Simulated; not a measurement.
# YbB2Ti3, LDA: a self-consistent calculation at fixed positions

Program: an electronic-structure code (development build), plane waves with its own PAW datasets. The cell is a known structure type with other elements put in, at an estimated volume. It was generated, and needn't be a real material.

## Input

Lengths are in Å, energies in eV and positions fractional. Keys for the starting density, mixing and convergence are left out.

```yaml
crystal:
  lattice:
    - [5.26213726, 0.0, 0.0]
    - [-2.63106914, 4.55714494, 0.0]
    - [0.0, 0.0, 3.22052563]
  atoms:
    - { symbol: Yb, position: [0.0, 0.0, 0.0] }
    - { symbol: B, position: [0.3333, 0.6667, 0.0] }
    - { symbol: B, position: [0.6666, 0.3333, 0.0] }
    - { symbol: Ti, position: [0.5, 0.0, 0.5] }
    - { symbol: Ti, position: [0.5, 0.5, 0.5] }
    - { symbol: Ti, position: [0.0, 0.5, 0.5] }
kpoints:
  mp_grid: { grid: [4, 4, 6], shift: [0.0, 0.0, 0.0] }
magnetization:
  spin_polarized: false
scf:
  occupations: { method: cold, width: 0.0148 }
  lower_state_search: "off"
hamiltonian:
  pseudopotentials: { kind: paw }
  xc: lda
basis:
  ecutwfc: 420
```

## Result

- Free energy: -21212.0521 eV per cell, -3535.3420 eV per atom (its zero depends on the PAW datasets)
- Energy extrapolated to zero smearing: -21212.0520 eV per cell
- Valence electrons: 66
- k-points at the start of the run: 28
- Spin: not polarised

Electrons near each atom are the smooth valence density's integral over a sphere (radii in Å: Yb 1.40, B 1.15, Ti 1.40). The spheres may overlap, only waves up to 11 Å⁻¹ are summed, and the values aren't ionic charges.

| Atom | Electrons |
|---|---|
| Yb 1 | 22.29 |
| B 2 | 3.10 |
| B 3 | 3.10 |
| Ti 4 | 11.56 |
| Ti 5 | 11.56 |
| Ti 6 | 11.56 |

Long-wave Fourier components of the smooth valence density, as its integral over the cell times exp(-iG·r), in electrons:

| h k l | d, Å | Re | Im |
|---|---|---|---|
| 0 1 0 | 4.557 | 8.16 | 0.00 |
| 1 0 0 | 4.557 | 8.16 | 0.00 |
| 1 -1 0 | 4.557 | 8.16 | 0.00 |
| 0 0 1 | 3.220 | -2.94 | 0.00 |
| 1 -2 0 | 2.631 | 11.0 | 0.00 |
| 1 1 0 | 2.631 | 11.0 | 0.00 |
| 2 -1 0 | 2.631 | 11.0 | 0.00 |
| 0 1 1 | 2.630 | 20.5 | 0.00 |
| 0 1 -1 | 2.630 | 20.5 | 0.00 |
| 1 -1 1 | 2.630 | 20.5 | 0.00 |
| 1 -1 -1 | 2.630 | 20.5 | 0.00 |
| 1 0 1 | 2.630 | 20.5 | 0.00 |
| 1 0 -1 | 2.630 | 20.5 | 0.00 |
| 0 2 0 | 2.279 | 29.5 | 0.00 |

This state isn't known to be the ground state.
